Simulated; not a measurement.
# LaCu2Si2, PBE: a self-consistent calculation at fixed positions

Program: an electronic-structure code (development build), plane waves with its own PAW datasets. The cell is a known structure type with other elements put in, at an estimated volume. It was generated, and needn't be a real material.

## Input

Lengths are in Å, energies in eV and positions fractional. Keys for the starting density, mixing and convergence are left out.

```yaml
crystal:
  lattice:
    - [0.0, 4.136476, 0.0]
    - [4.136476, 0.0, 0.0]
    - [2.068238, 2.068238, -5.008856]
  atoms:
    - { symbol: La, position: [0.0, 0.0, 0.0] }
    - { symbol: Cu, position: [0.75, 0.25, 0.5] }
    - { symbol: Cu, position: [0.25, 0.75, 0.5] }
    - { symbol: Si, position: [0.37939, 0.37939, 0.24122] }
    - { symbol: Si, position: [0.62061, 0.62061, 0.75878] }
kpoints:
  mp_grid: { grid: [5, 5, 4], shift: [0.0, 0.0, 0.0] }
magnetization:
  spin_polarized: false
scf:
  occupations: { method: fermi_dirac }
  lower_state_search: "off"
hamiltonian:
  pseudopotentials: { kind: paw }
  xc: pbe
basis:
  ecutwfc: 420
```

## Result

- Free energy: -20775.0536 eV per cell, -4155.0107 eV per atom (its zero depends on the PAW datasets)
- Energy extrapolated to zero smearing: -20775.0292 eV per cell
- Valence electrons: 57
- k-points at the start of the run: 33
- Spin: not polarised

Electrons near each atom are the smooth valence density's integral over a sphere (radii in Å: La 1.40, Cu 1.40, Si 1.40). The spheres may overlap, only waves up to 11 Å⁻¹ are summed, and the values aren't ionic charges.

| Atom | Electrons |
|---|---|
| La 1 | 8.36 |
| Cu 2 | 18.72 |
| Cu 3 | 18.72 |
| Si 4 | 3.57 |
| Si 5 | 3.57 |

Long-wave Fourier components of the smooth valence density, as its integral over the cell times exp(-iG·r), in electrons:

| h k l | d, Å | Re | Im |
|---|---|---|---|
| 0 0 1 | 5.009 | -26.5 | 0.00 |
| 0 1 0 | 3.823 | 2.98 | 0.00 |
| 0 1 1 | 3.823 | 2.98 | 0.00 |
| 1 0 0 | 3.823 | 2.98 | 0.00 |
| 1 0 1 | 3.823 | 2.98 | 0.00 |
| 1 1 1 | 2.925 | -23.0 | 0.00 |
| 1 -1 0 | 2.925 | -23.0 | 0.00 |
| 0 1 2 | 2.598 | 3.83 | 0.00 |
| 0 1 -1 | 2.598 | 3.83 | 0.00 |
| 1 0 2 | 2.598 | 3.83 | 0.00 |
| 1 0 -1 | 2.598 | 3.83 | 0.00 |
| 1 1 0 | 2.526 | 29.5 | 0.00 |
| 1 1 2 | 2.526 | 29.5 | 0.00 |
| 1 -1 1 | 2.526 | 29.5 | 0.00 |

This state isn't known to be the ground state.
